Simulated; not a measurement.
# LuLi2, r2SCAN: a self-consistent calculation at fixed positions

Program: an electronic-structure code (development build), plane waves with its own PAW datasets. The cell is a known structure type with other elements put in, at an estimated volume. It was generated, and needn't be a real material.

## Input

Lengths are in Å, energies in eV and positions fractional. Keys for the starting density, mixing and convergence are left out.

```yaml
crystal:
  lattice:
    - [4.173055, 0.0, 0.0]
    - [-2.086528, 3.613974, 0.0]
    - [0.0, 0.0, 2.989198]
  atoms:
    - { symbol: Lu, position: [0.0, 0.0, 0.0] }
    - { symbol: Li, position: [0.3333, 0.6667, 0.5] }
    - { symbol: Li, position: [0.6666, 0.3333, 0.5] }
kpoints:
  mp_grid: { grid: [5, 5, 6], shift: [0.0, 0.0, 0.0] }
magnetization:
  spin_polarized: false
scf:
  occupations: { method: fermi_dirac, width: 0.0699 }
  lower_state_search: "off"
hamiltonian:
  pseudopotentials: { kind: paw }
  xc: r2scan
basis:
  ecutwfc: 500
```

## Result

- Free energy: -15151.9797 eV per cell, -5050.6599 eV per atom (its zero depends on the PAW datasets)
- Energy extrapolated to zero smearing: -15151.9612 eV per cell
- Valence electrons: 31
- k-points at the start of the run: 36
- Spin: not polarised

Electrons near each atom are the smooth valence density's integral over a sphere (radii in Å: Lu 1.40, Li 1.40). The spheres may overlap, only waves up to 11 Å⁻¹ are summed, and the values aren't ionic charges.

| Atom | Electrons |
|---|---|
| Lu 1 | 23.07 |
| Li 2 | 3.16 |
| Li 3 | 3.16 |

Long-wave Fourier components of the smooth valence density, as its integral over the cell times exp(-iG·r), in electrons:

| h k l | d, Å | Re | Im |
|---|---|---|---|
| 0 1 0 | 3.614 | 16.8 | 0.00 |
| 1 0 0 | 3.614 | 16.8 | 0.00 |
| 1 -1 0 | 3.614 | 16.8 | 0.00 |
| 0 0 1 | 2.989 | 13.3 | 0.00 |
| 0 1 1 | 2.303 | 15.9 | 0.00 |
| 0 1 -1 | 2.303 | 15.9 | 0.00 |
| 1 0 1 | 2.303 | 15.9 | 0.00 |
| 1 0 -1 | 2.303 | 15.9 | 0.00 |
| 1 -1 1 | 2.303 | 15.9 | 0.00 |
| 1 -1 -1 | 2.303 | 15.9 | 0.00 |
| 1 1 0 | 2.087 | 16.1 | 0.00 |
| 1 -2 0 | 2.087 | 16.1 | 0.00 |
| 2 -1 0 | 2.087 | 16.1 | 0.00 |
| 0 2 0 | 1.807 | 9.87 | 0.00 |

This state isn't known to be the ground state.
